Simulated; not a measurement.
# KBiRh8Sb4, r2SCAN: a self-consistent calculation at fixed positions

Program: an electronic-structure code (development build), plane waves with its own PAW datasets. The cell is a crystal's, with a point defect. It was generated, and needn't be a real material.

## Input

Lengths are in Å, energies in eV and positions fractional. Keys for the starting density, mixing and convergence are left out.

```yaml
crystal:
  lattice:
    - [-4.226221, 4.228022, 3.906863]
    - [4.223453, -4.226475, 3.902196]
    - [4.225684, 4.225939, -3.90519]
  atoms:
    - { symbol: K, position: [0.506845, 0.004343, 0.506167] }
    - { symbol: Bi, position: [0.009605, 0.500315, 0.489705] }
    - { symbol: Rh, position: [0.236516, 0.230907, 0.309903] }
    - { symbol: Rh, position: [0.760306, 0.077828, 0.030793] }
    - { symbol: Rh, position: [0.931326, 0.926238, 0.681099] }
    - { symbol: Rh, position: [0.058458, 0.757027, 0.995362] }
    - { symbol: Rh, position: [0.734445, 0.433876, 0.011231] }
    - { symbol: Rh, position: [0.262409, 0.247434, 0.692248] }
    - { symbol: Rh, position: [0.446205, 0.740166, 0.991993] }
    - { symbol: Rh, position: [0.553131, 0.573288, 0.303879] }
    - { symbol: Sb, position: [0.60692, 0.597126, 0.716897] }
    - { symbol: Sb, position: [0.390743, 0.09964, 0.999944] }
    - { symbol: Sb, position: [0.902088, 0.887291, 0.28035] }
    - { symbol: Sb, position: [0.103708, 0.398253, 0.989128] }
kpoints:
  mp_grid: { grid: [3, 3, 3], shift: [0.5, 0.5, 0.5] }
magnetization:
  spin_polarized: false
scf:
  occupations: { method: methfessel_paxton, width: 0.0159 }
  lower_state_search: "off"
hamiltonian:
  pseudopotentials: { kind: paw }
  xc: r2scan
basis:
  ecutwfc: 500
```

## Result

- Free energy: -91272.8589 eV per cell, -6519.4899 eV per atom (its zero depends on the PAW datasets)
- Energy extrapolated to zero smearing: -91272.8590 eV per cell
- Valence electrons: 220
- k-points at the start of the run: 14
- Spin: not polarised

Electrons near each atom are the smooth valence density's integral over a sphere (radii in Å: K 1.40, Bi 1.40, Rh 1.40, Sb 1.40). The spheres may overlap, only waves up to 11 Å⁻¹ are summed, and the values aren't ionic charges.

| Atom | Electrons |
|---|---|
| K 1 | 7.91 |
| Bi 2 | 12.66 |
| Rh 3 | 16.36 |
| Rh 4 | 16.38 |
| Rh 5 | 16.31 |
| Rh 6 | 16.38 |
| Rh 7 | 16.38 |
| Rh 8 | 16.38 |
| Rh 9 | 16.41 |
| Rh 10 | 16.29 |
| Sb 11 | 13.24 |
| Sb 12 | 13.26 |
| Sb 13 | 13.31 |
| Sb 14 | 13.18 |

Long-wave Fourier components of the smooth valence density, as its integral over the cell times exp(-iG·r), in electrons:

| h k l | d, Å | Re | Im |
|---|---|---|---|
| 1 -1 0 | 5.976 | 38.9 | -2.11 |
| 0 0 1 | 5.976 | 38.2 | -2.90 |
| 1 0 0 | 5.737 | 4.43 | -0.13 |
| 1 0 -1 | 5.737 | -9.39 | 4.63 |
| 0 1 -1 | 5.735 | 3.45 | 2.31 |
| 0 1 0 | 5.733 | -4.23 | 0.68 |
| 1 -1 1 | 4.227 | -27.6 | 0.10 |
| 1 -1 -1 | 4.225 | -33.4 | -1.69 |
| 1 1 -1 | 3.905 | 18.8 | 0.38 |
| 2 -1 0 | 3.404 | -4.93 | -12.0 |
| 2 -1 -1 | 3.403 | 6.70 | -10.2 |
| 1 0 1 | 3.402 | -1.77 | 8.90 |
| 0 1 -2 | 3.402 | -0.67 | 14.0 |
| 1 0 -2 | 3.402 | -5.41 | 8.37 |

This state isn't known to be the ground state.
